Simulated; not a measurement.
# Ti2, PBE: a self-consistent calculation at fixed positions

Program: an electronic-structure code (development build), plane waves with its own PAW datasets. The system is an isolated atom, molecule or cluster in a periodic box.

## Input

Lengths are in Å, energies in eV and positions fractional. Keys for the starting density, mixing and convergence are left out.

```yaml
crystal:
  lattice:
    - [8.791737, 0.0, 0.0]
    - [0.0, 8.539196, 0.0]
    - [0.0, 0.0, 9.474681]
  atoms:
    - { symbol: Ti, position: [0.028234, 0.919582, 0.3511] }
    - { symbol: Ti, position: [0.177302, 0.71978, 0.102717] }
kpoints:
  mp_grid: { grid: [1, 1, 1], shift: [0.0, 0.0, 0.0] }
magnetization:
  spin_polarized: false
scf:
  occupations: { method: fermi_dirac }
  lower_state_search: "off"
hamiltonian:
  pseudopotentials: { kind: paw }
  xc: pbe
basis:
  ecutwfc: 420
```

## Result

- Free energy: -4988.5591 eV per cell, -2494.2795 eV per atom (its zero depends on the PAW datasets)
- Energy extrapolated to zero smearing: -4988.1157 eV per cell
- Valence electrons: 24
- k-points at the start of the run: 1
- Spin: not polarised

Electrons near each atom are the smooth valence density's integral over a sphere (radii in Å: Ti 1.40). The spheres may overlap, only waves up to 11 Å⁻¹ are summed, and the values aren't ionic charges.

| Atom | Electrons |
|---|---|
| Ti 1 | 10.39 |
| Ti 2 | 10.39 |

Long-wave Fourier components of the smooth valence density, as its integral over the cell times exp(-iG·r), in electrons:

| h k l | d, Å | Re | Im |
|---|---|---|---|
| 0 0 1 | 9.475 | 2.31 | -15.9 |
| 1 0 0 | 8.792 | 15.8 | -11.9 |
| 0 1 0 | 8.539 | 7.59 | 16.2 |
| 1 0 1 | 6.445 | -9.51 | -17.4 |
| 1 0 -1 | 6.445 | 4.86 | 4.80 |
| 0 1 1 | 6.343 | 3.51 | -1.06 |
| 0 1 -1 | 6.343 | -17.1 | 11.3 |
| 1 1 0 | 6.125 | 17.9 | 9.47 |
| 1 -1 0 | 6.125 | -1.97 | -9.36 |
| 1 1 1 | 5.144 | 6.85 | -9.34 |
| 1 1 -1 | 5.144 | -5.32 | 14.9 |
| 1 -1 1 | 5.144 | -18.4 | 1.16 |
| 1 -1 -1 | 5.144 | -5.06 | 1.87 |
| 0 0 2 | 4.737 | -0.43 | -0.13 |

This state isn't known to be the ground state.
